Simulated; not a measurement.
# Tb2Te2, PBE +U: a self-consistent calculation at fixed positions

Program: an electronic-structure code (development build), plane waves with its own PAW datasets. The cell matches entry 1539731 of the Crystallography Open Database, at 1.019 times its volume per atom.

## Input

Lengths are in Å, energies in eV and positions fractional. Keys for the starting density, mixing and convergence are left out.

```yaml
crystal:
  lattice:
    - [3.07456813, 6.14913625, 3.07456813]
    - [3.07456813, 0.0, 3.07456813]
    - [-3.07456813, 0.0, 3.07456813]
  atoms:
    - { symbol: Tb, position: [0.0, 0.0, 0.0], spin: 6.0 }
    - { symbol: Tb, position: [0.5, 0.0, 0.5], spin: 6.0 }
    - { symbol: Te, position: [0.0, 0.5, 0.5] }
    - { symbol: Te, position: [0.5, 0.5, 0.0] }
kpoints:
  mp_grid: { grid: [3, 5, 4], shift: [0.0, 0.5, 0.5] }
magnetization:
  spin_polarized: true
scf:
  occupations: { method: methfessel_paxton, width: 0.0331 }
hamiltonian:
  pseudopotentials: { kind: paw }
  xc: pbe
  hubbard:
    projectors: all-electron-ortho-atomic
    sites: [{ species: Tb, l: f, u_eff: 5.17 }]
basis:
  ecutwfc: 420
```

## Result

- Free energy: -33851.8172 eV per cell, -8462.9543 eV per atom (its zero depends on the PAW datasets)
- Energy extrapolated to zero smearing: -33851.8171 eV per cell
- Valence electrons: 70
- k-points at the start of the run: 30 (the crystal's symmetry wasn't imposed)
- Spin: collinear
- Total spin moment of the cell: about 12.4 μB

Electrons near each atom are the smooth valence density's integral over a sphere (radii in Å: Tb 1.40, Te 1.40). The spheres may overlap, only waves up to 11 Å⁻¹ are summed, and the values aren't ionic charges. The spin moments are the program's own, from other spheres that don't overlap.

| Atom | Electrons | Spin moment, μB |
|---|---|---|
| Tb 1 | 16.72 | 6.10 |
| Tb 2 | 16.72 | 6.10 |
| Te 3 | 14.29 | -0.03 |
| Te 4 | 14.29 | -0.03 |

Long-wave Fourier components of the smooth valence density, as its integral over the cell times exp(-iG·r), in electrons:

| h k l | d, Å | Re | Im |
|---|---|---|---|
| 0 1 0 | 3.550 | 4.26 | 0.00 |
| 1 0 1 | 3.550 | 4.24 | 0.00 |
| 1 0 -1 | 3.550 | 4.25 | 0.00 |
| 2 1 0 | 3.550 | 4.26 | 0.00 |
| 1 1 1 | 3.075 | 42.5 | 0.00 |
| 1 1 -1 | 3.075 | 42.5 | 0.00 |
| 2 0 0 | 3.075 | 42.4 | 0.00 |
| 0 0 2 | 2.174 | 30.2 | 0.00 |
| 2 2 0 | 2.174 | 30.2 | 0.00 |
| 1 -1 1 | 2.174 | 30.2 | 0.00 |
| 1 -1 -1 | 2.174 | 30.2 | 0.00 |
| 3 1 1 | 2.174 | 30.2 | 0.00 |
| 3 1 -1 | 2.174 | 30.2 | 0.00 |
| 0 1 2 | 1.854 | 2.98 | 0.00 |

This state isn't known to be the ground state. An open f shell has many self-consistent states, and a run often ends in a higher one.
